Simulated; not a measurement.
# Au2SrSi2, a composed functional: a self-consistent calculation at fixed positions

Program: an electronic-structure code (development build), plane waves with its own PAW datasets. The cell is strained, with displaced atoms. It was generated, and needn't be a real material.

## Input

Lengths are in Å, energies in eV and positions fractional. Keys for the starting density, mixing and convergence are left out.

```yaml
crystal:
  lattice:
    - [0.020372, 4.201372, 0.111376]
    - [4.247156, 0.020372, 0.032562]
    - [2.095986, 1.981655, -4.956965]
  atoms:
    - { symbol: Au, position: [0.740687, 0.253789, 0.493481] }
    - { symbol: Au, position: [0.238141, 0.761682, 0.510006] }
    - { symbol: Sr, position: [0.003349, 0.995333, 0.997819] }
    - { symbol: Si, position: [0.365788, 0.376505, 0.26023] }
    - { symbol: Si, position: [0.63902, 0.637188, 0.734077] }
kpoints:
  mp_grid: { grid: [3, 3, 2], shift: [0, 0, 0] }
magnetization:
  spin_polarized: false
scf:
  occupations: { method: gaussian, width: 0.0175 }
hamiltonian:
  pseudopotentials: { kind: paw }
  xc:
    exchange: pbe
    correlation: pbe
    exx: { coeff: 0.363, omega: 0.267 }
basis:
  ecutwfc: 420
```

## Result

The hybrid ran on the mesh above. Its free energy and density were then corrected to a 5×5×4 mesh, by adding the change that a PBE run showed between the two meshes.

- Free energy: -31129.5882 eV per cell, -6225.9176 eV per atom (its zero depends on the PAW datasets)
- Valence electrons: 56
- k-points at the start of the run: 10
- Spin: not polarised

Electrons near each atom are the smooth valence density's integral over a sphere (radii in Å: Au 1.40, Sr 1.40, Si 1.40). The spheres may overlap, only waves up to 11 Å⁻¹ are summed, and the values aren't ionic charges.

| Atom | Electrons |
|---|---|
| Au 1 | 18.30 |
| Au 2 | 18.30 |
| Sr 3 | 8.13 |
| Si 4 | 3.74 |
| Si 5 | 3.78 |

Long-wave Fourier components of the smooth valence density, as its integral over the cell times exp(-iG·r), in electrons:

| h k l | d, Å | Re | Im |
|---|---|---|---|
| 0 0 1 | 5.023 | -24.7 | 0.44 |
| 1 0 0 | 3.946 | 3.83 | -0.08 |
| 0 1 0 | 3.933 | 4.18 | 0.26 |
| 0 1 1 | 3.891 | 1.35 | 0.46 |
| 1 0 1 | 3.803 | 4.61 | 0.01 |
| 1 1 1 | 2.999 | -16.7 | -0.16 |
| 1 -1 0 | 2.972 | -16.5 | -2.86 |
| 1 0 -1 | 2.687 | 3.87 | -0.27 |
| 0 1 -1 | 2.649 | 5.52 | -0.02 |
| 1 1 0 | 2.631 | 24.3 | 0.42 |
| 0 1 2 | 2.611 | 7.40 | 0.02 |
| 1 -1 -1 | 2.588 | 23.6 | 2.31 |
| 1 0 2 | 2.554 | 2.60 | -0.05 |
| 1 -1 1 | 2.529 | 23.1 | 1.93 |

This state isn't known to be the ground state.
